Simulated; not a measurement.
# SnMg2, r2SCAN: a self-consistent calculation at fixed positions

Program: an electronic-structure code (development build), plane waves with its own PAW datasets. The cell is a known structure type with other elements put in, at an estimated volume. It was generated, and needn't be a real material.

## Input

Lengths are in Å, energies in eV and positions fractional. Keys for the starting density, mixing and convergence are left out.

```yaml
crystal:
  lattice:
    - [0.0, 3.361313, 3.361313]
    - [3.361313, 0.0, 3.361313]
    - [3.361313, 3.361313, 0.0]
  atoms:
    - { symbol: Sn, position: [0.0, 0.0, 0.0] }
    - { symbol: Mg, position: [0.25, 0.25, 0.25] }
    - { symbol: Mg, position: [0.75, 0.75, 0.75] }
kpoints:
  mp_grid: { grid: [5, 5, 5], shift: [0.0, 0.0, 0.0] }
magnetization:
  spin_polarized: false
scf:
  occupations: { method: fermi_dirac }
  lower_state_search: "off"
hamiltonian:
  pseudopotentials: { kind: paw }
  xc: r2scan
basis:
  ecutwfc: 500
```

## Result

- Free energy: -9892.1792 eV per cell, -3297.3931 eV per atom (its zero depends on the PAW datasets)
- Energy extrapolated to zero smearing: -9892.1751 eV per cell
- Valence electrons: 34
- k-points at the start of the run: 10
- Spin: not polarised

Electrons near each atom are the smooth valence density's integral over a sphere (radii in Å: Sn 1.40, Mg 1.40). The spheres may overlap, only waves up to 11 Å⁻¹ are summed, and the values aren't ionic charges.

| Atom | Electrons |
|---|---|
| Sn 1 | 12.50 |
| Mg 2 | 8.84 |
| Mg 3 | 8.84 |

Long-wave Fourier components of the smooth valence density, as its integral over the cell times exp(-iG·r), in electrons:

| h k l | d, Å | Re | Im |
|---|---|---|---|
| 0 0 1 | 3.881 | 10.0 | 0.00 |
| 0 1 0 | 3.881 | 10.0 | 0.00 |
| 1 0 0 | 3.881 | 10.0 | 0.00 |
| 1 1 1 | 3.881 | 10.0 | 0.00 |
| 0 1 1 | 3.361 | -5.76 | 0.00 |
| 1 0 1 | 3.361 | -5.76 | 0.00 |
| 1 1 0 | 3.361 | -5.76 | 0.00 |
| 0 1 -1 | 2.377 | 19.0 | 0.00 |
| 1 0 -1 | 2.377 | 19.0 | 0.00 |
| 1 1 2 | 2.377 | 19.0 | 0.00 |
| 1 2 1 | 2.377 | 19.0 | 0.00 |
| 1 -1 0 | 2.377 | 19.0 | 0.00 |
| 2 1 1 | 2.377 | 19.0 | 0.00 |
| 0 1 2 | 2.027 | 5.17 | 0.00 |

This state isn't known to be the ground state.
